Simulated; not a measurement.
# F6Rb2KCr, r2SCAN: a self-consistent calculation at fixed positions

Program: an electronic-structure code (development build), plane waves with its own PAW datasets. The cell is strained, with displaced atoms. It was generated, and needn't be a real material.

## Input

Lengths are in Å, energies in eV and positions fractional. Keys for the starting density, mixing and convergence are left out.

```yaml
crystal:
  lattice:
    - [0.04693, 4.477494, 4.527397]
    - [4.606805, 0.046491, 4.527836]
    - [4.550739, 4.421867, 0.102557]
  atoms:
    - { symbol: F, position: [0.779353, 0.223597, 0.223513] }
    - { symbol: F, position: [0.216588, 0.78282, 0.220055] }
    - { symbol: F, position: [0.20939, 0.779579, 0.782301] }
    - { symbol: F, position: [0.773077, 0.225741, 0.782003] }
    - { symbol: F, position: [0.216115, 0.216307, 0.776073] }
    - { symbol: F, position: [0.787415, 0.772734, 0.208609] }
    - { symbol: Rb, position: [0.256386, 0.249246, 0.253251] }
    - { symbol: Rb, position: [0.759703, 0.747127, 0.744938] }
    - { symbol: K, position: [0.501846, 0.504465, 0.497806] }
    - { symbol: Cr, position: [0.986216, 0.013831, 0.999631] }
kpoints:
  mp_grid: { grid: [4, 4, 4], shift: [0.5, 0.0, 0.0] }
magnetization:
  spin_polarized: false
scf:
  occupations: { method: gaussian, width: 0.1157 }
  lower_state_search: "off"
hamiltonian:
  pseudopotentials: { kind: paw }
  xc: r2scan
basis:
  ecutwfc: 500
```

## Result

- Free energy: -16350.2384 eV per cell, -1635.0238 eV per atom (its zero depends on the PAW datasets)
- Energy extrapolated to zero smearing: -16350.1441 eV per cell
- Valence electrons: 83
- k-points at the start of the run: 32
- Spin: not polarised

Electrons near each atom are the smooth valence density's integral over a sphere (radii in Å: F 0.96, Rb 1.40, K 1.40, Cr 1.40). The spheres may overlap, only waves up to 11 Å⁻¹ are summed, and the values aren't ionic charges.

| Atom | Electrons |
|---|---|
| F 1 | 6.72 |
| F 2 | 6.72 |
| F 3 | 6.71 |
| F 4 | 6.74 |
| F 5 | 6.73 |
| F 6 | 6.72 |
| Rb 7 | 7.44 |
| Rb 8 | 7.44 |
| K 9 | 7.93 |
| Cr 10 | 13.79 |

Long-wave Fourier components of the smooth valence density, as its integral over the cell times exp(-iG·r), in electrons:

| h k l | d, Å | Re | Im |
|---|---|---|---|
| 1 1 1 | 5.254 | 11.8 | 0.39 |
| 1 0 0 | 5.183 | 12.8 | 1.19 |
| 0 1 0 | 5.180 | 11.4 | -0.76 |
| 0 0 1 | 5.096 | 12.0 | -0.01 |
| 0 1 1 | 4.554 | 19.2 | -0.27 |
| 1 1 0 | 4.475 | 19.5 | 0.33 |
| 1 0 1 | 4.426 | 19.3 | 1.92 |
| 1 2 1 | 3.229 | 13.9 | -2.74 |
| 2 1 1 | 3.183 | 14.1 | -0.59 |
| 1 -1 0 | 3.178 | 13.8 | -0.46 |
| 1 1 2 | 3.170 | 13.7 | 1.29 |
| 1 0 -1 | 3.156 | 14.2 | 0.66 |
| 0 1 -1 | 3.111 | 13.7 | -0.55 |
| 1 2 2 | 2.756 | 2.28 | -0.26 |

This state isn't known to be the ground state.
